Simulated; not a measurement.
# KCl, HSE06: a self-consistent calculation at fixed positions

Program: an electronic-structure code (development build), plane waves with its own PAW datasets. The cell is strained, with displaced atoms. It was generated, and needn't be a real material.

## Input

Lengths are in Å, energies in eV and positions fractional. Keys for the starting density, mixing and convergence are left out.

```yaml
crystal:
  lattice:
    - [0.044515, 3.065645, 3.122408]
    - [3.110719, 0.048141, 3.118782]
    - [3.191514, 3.142814, -0.032653]
  atoms:
    - { symbol: K, position: [0.029899, 0.977651, 0.992068] }
    - { symbol: Cl, position: [0.539049, 0.515842, 0.478811] }
kpoints:
  mp_grid: { grid: [3, 3, 3], shift: [0, 0, 0] }
magnetization:
  spin_polarized: false
scf:
  occupations: { method: fermi_dirac, width: 0.0379 }
hamiltonian:
  pseudopotentials: { kind: paw }
  xc: hse06
basis:
  ecutwfc: 420
```

## Result

The hybrid ran on the mesh above. Its free energy and density were then corrected to a 5×5×5 mesh, by adding the change that a PBE run showed between the two meshes.

- Free energy: -2622.8570 eV per cell, -1311.4285 eV per atom (its zero depends on the PAW datasets)
- Valence electrons: 16
- k-points at the start of the run: 14
- Spin: not polarised

Electrons near each atom are the smooth valence density's integral over a sphere (radii in Å: K 1.40, Cl 1.28). The spheres may overlap, only waves up to 11 Å⁻¹ are summed, and the values aren't ionic charges.

| Atom | Electrons |
|---|---|
| K 1 | 7.84 |
| Cl 2 | 6.26 |

Long-wave Fourier components of the smooth valence density, as its integral over the cell times exp(-iG·r), in electrons:

| h k l | d, Å | Re | Im |
|---|---|---|---|
| 0 0 1 | 3.670 | 1.38 | -0.31 |
| 1 1 1 | 3.620 | 1.46 | 0.96 |
| 1 0 0 | 3.550 | 1.41 | -0.01 |
| 0 1 0 | 3.545 | 1.35 | 1.25 |
| 1 1 0 | 3.137 | 8.85 | -1.55 |
| 0 1 1 | 3.127 | 8.96 | 1.12 |
| 1 0 1 | 3.078 | 8.83 | -1.13 |
| 1 1 2 | 2.239 | 5.51 | 0.03 |
| 1 0 -1 | 2.227 | 5.22 | -1.54 |
| 0 1 -1 | 2.207 | 5.29 | -0.12 |
| 1 2 1 | 2.202 | 5.21 | -0.08 |
| 2 1 1 | 2.187 | 5.01 | -1.44 |
| 1 -1 0 | 2.151 | 4.88 | -1.33 |
| 0 1 2 | 1.912 | 1.52 | 0.46 |

This state isn't known to be the ground state.
